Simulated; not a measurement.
# F2Ir2Ca2, r2SCAN: a self-consistent calculation at fixed positions

Program: an electronic-structure code (development build), plane waves with its own PAW datasets. The cell is a known structure type with other elements put in, at an estimated volume. It was generated, and needn't be a real material.

## Input

Lengths are in Å, energies in eV and positions fractional. Keys for the starting density, mixing and convergence are left out.

```yaml
crystal:
  lattice:
    - [3.92912074, 0.0, 0.0]
    - [-1.96456086, 3.40272019, 0.0]
    - [0.0, 0.0, 7.28437722]
  atoms:
    - { symbol: F, position: [0.3333, 0.6667, 0.75] }
    - { symbol: F, position: [0.6666, 0.3333, 0.25] }
    - { symbol: Ir, position: [0.3333, 0.6667, 0.25] }
    - { symbol: Ir, position: [0.6666, 0.3333, 0.75] }
    - { symbol: Ca, position: [0.0, 0.0, 0.0] }
    - { symbol: Ca, position: [0.0, 0.0, 0.5] }
kpoints:
  mp_grid: { grid: [5, 5, 3], shift: [0.0, 0.0, 0.5] }
magnetization:
  spin_polarized: false
scf:
  occupations: { method: fermi_dirac }
  lower_state_search: "off"
hamiltonian:
  pseudopotentials: { kind: paw }
  xc: r2scan
basis:
  ecutwfc: 500
```

## Result

- Free energy: -29156.6362 eV per cell, -4859.4394 eV per atom (its zero depends on the PAW datasets)
- Energy extrapolated to zero smearing: -29156.5701 eV per cell
- Valence electrons: 68
- k-points at the start of the run: 18
- Spin: not polarised

Electrons near each atom are the smooth valence density's integral over a sphere (radii in Å: F 0.96, Ir 1.40, Ca 1.40). The spheres may overlap, only waves up to 11 Å⁻¹ are summed, and the values aren't ionic charges.

| Atom | Electrons |
|---|---|
| F 1 | 6.68 |
| F 2 | 6.68 |
| Ir 3 | 15.97 |
| Ir 4 | 15.97 |
| Ca 5 | 8.62 |
| Ca 6 | 8.62 |

Long-wave Fourier components of the smooth valence density, as its integral over the cell times exp(-iG·r), in electrons:

| h k l | d, Å | Re | Im |
|---|---|---|---|
| 0 0 2 | 3.642 | -22.1 | 0.00 |
| 0 1 0 | 3.403 | -4.52 | 0.00 |
| 1 -1 0 | 3.403 | -4.53 | -0.01 |
| 1 0 0 | 3.403 | -4.53 | -0.01 |
| 0 1 1 | 3.083 | 8.51 | 0.00 |
| 0 1 -1 | 3.083 | -8.51 | 0.00 |
| 1 0 1 | 3.083 | -8.51 | 0.00 |
| 1 0 -1 | 3.083 | 8.51 | 0.00 |
| 1 -1 1 | 3.083 | 8.51 | 0.00 |
| 1 -1 -1 | 3.083 | -8.51 | 0.00 |
| 0 1 2 | 2.486 | 22.3 | 0.00 |
| 0 1 -2 | 2.486 | 22.3 | 0.00 |
| 1 0 2 | 2.486 | 22.3 | 0.00 |
| 1 0 -2 | 2.486 | 22.3 | 0.00 |

This state isn't known to be the ground state.
